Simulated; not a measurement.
# IrO6Ba2F, r2SCAN with spin-orbit coupling: a self-consistent calculation at fixed positions

Program: an electronic-structure code (development build), plane waves with its own PAW datasets. The cell is a known structure type with other elements put in, then strained and with its atoms displaced. It was generated, and needn't be a real material.

## Input

Lengths are in Å, energies in eV and positions fractional. Keys for the starting density, mixing and convergence are left out.

```yaml
crystal:
  lattice:
    - [0.020752, 4.05695, 4.097788]
    - [4.030747, 0.043447, 4.075094]
    - [4.042594, 4.046103, 0.031599]
  atoms:
    - { symbol: Ir, position: [0.496149, 0.497244, 0.502118] }
    - { symbol: O, position: [0.732217, 0.266483, 0.275125] }
    - { symbol: O, position: [0.275573, 0.728645, 0.259762] }
    - { symbol: O, position: [0.270884, 0.731724, 0.723235] }
    - { symbol: O, position: [0.73873, 0.264719, 0.732644] }
    - { symbol: O, position: [0.267332, 0.266347, 0.736777] }
    - { symbol: O, position: [0.729622, 0.728996, 0.274757] }
    - { symbol: Ba, position: [0.245135, 0.256832, 0.250133] }
    - { symbol: Ba, position: [0.750554, 0.744897, 0.749596] }
    - { symbol: F, position: [0.996152, 0.00694, 0.993406] }
kpoints:
  mp_grid: { grid: [4, 4, 4], shift: [0.5, 0.0, 0.5] }
magnetization:
  noncollinear: true
  spin_orbit: true
scf:
  occupations: { method: fermi_dirac }
hamiltonian:
  pseudopotentials: { kind: paw_fr }
  xc: r2scan
basis:
  ecutwfc: 500
```

## Result

- Free energy: -28042.2940 eV per cell, -2804.2294 eV per atom (its zero depends on the PAW datasets)
- Energy extrapolated to zero smearing: -28042.1663 eV per cell
- Valence electrons: 80
- k-points at the start of the run: 32
- Spin: spinor wavefunctions, with every site's spin moment under 0.01 μB

Electrons near each atom are the smooth valence density's integral over a sphere (radii in Å: Ir 1.40, O 0.95, Ba 1.40, F 0.96). The spheres may overlap, only waves up to 11 Å⁻¹ are summed, and the values aren't ionic charges.

| Atom | Electrons |
|---|---|
| Ir 1 | 17.48 |
| O 2 | 5.69 |
| O 3 | 5.67 |
| O 4 | 5.70 |
| O 5 | 5.64 |
| O 6 | 5.67 |
| O 7 | 5.66 |
| Ba 8 | 7.36 |
| Ba 9 | 7.36 |
| F 10 | 6.52 |

Long-wave Fourier components of the smooth valence density, as its integral over the cell times exp(-iG·r), in electrons:

| h k l | d, Å | Re | Im |
|---|---|---|---|
| 1 1 1 | 4.704 | -10.1 | -0.18 |
| 1 0 0 | 4.672 | -10.2 | -0.07 |
| 0 0 1 | 4.656 | -10.5 | 0.43 |
| 0 1 0 | 4.637 | -10.6 | -0.54 |
| 1 1 0 | 4.070 | 18.2 | -0.25 |
| 1 0 1 | 4.029 | 18.1 | 0.25 |
| 0 1 1 | 4.026 | 18.4 | 0.22 |
| 2 1 1 | 2.883 | 12.6 | 1.20 |
| 1 2 1 | 2.865 | 12.5 | 0.44 |
| 1 1 2 | 2.860 | 12.5 | -0.16 |
| 1 0 -1 | 2.859 | 12.5 | -0.54 |
| 0 1 -1 | 2.845 | 12.3 | -0.59 |
| 1 -1 0 | 2.837 | 12.3 | 1.17 |
| 2 2 1 | 2.462 | -2.18 | -0.51 |

A later search on this cell and these settings reached a state 13 meV per atom lower, so the state above isn't the ground state.
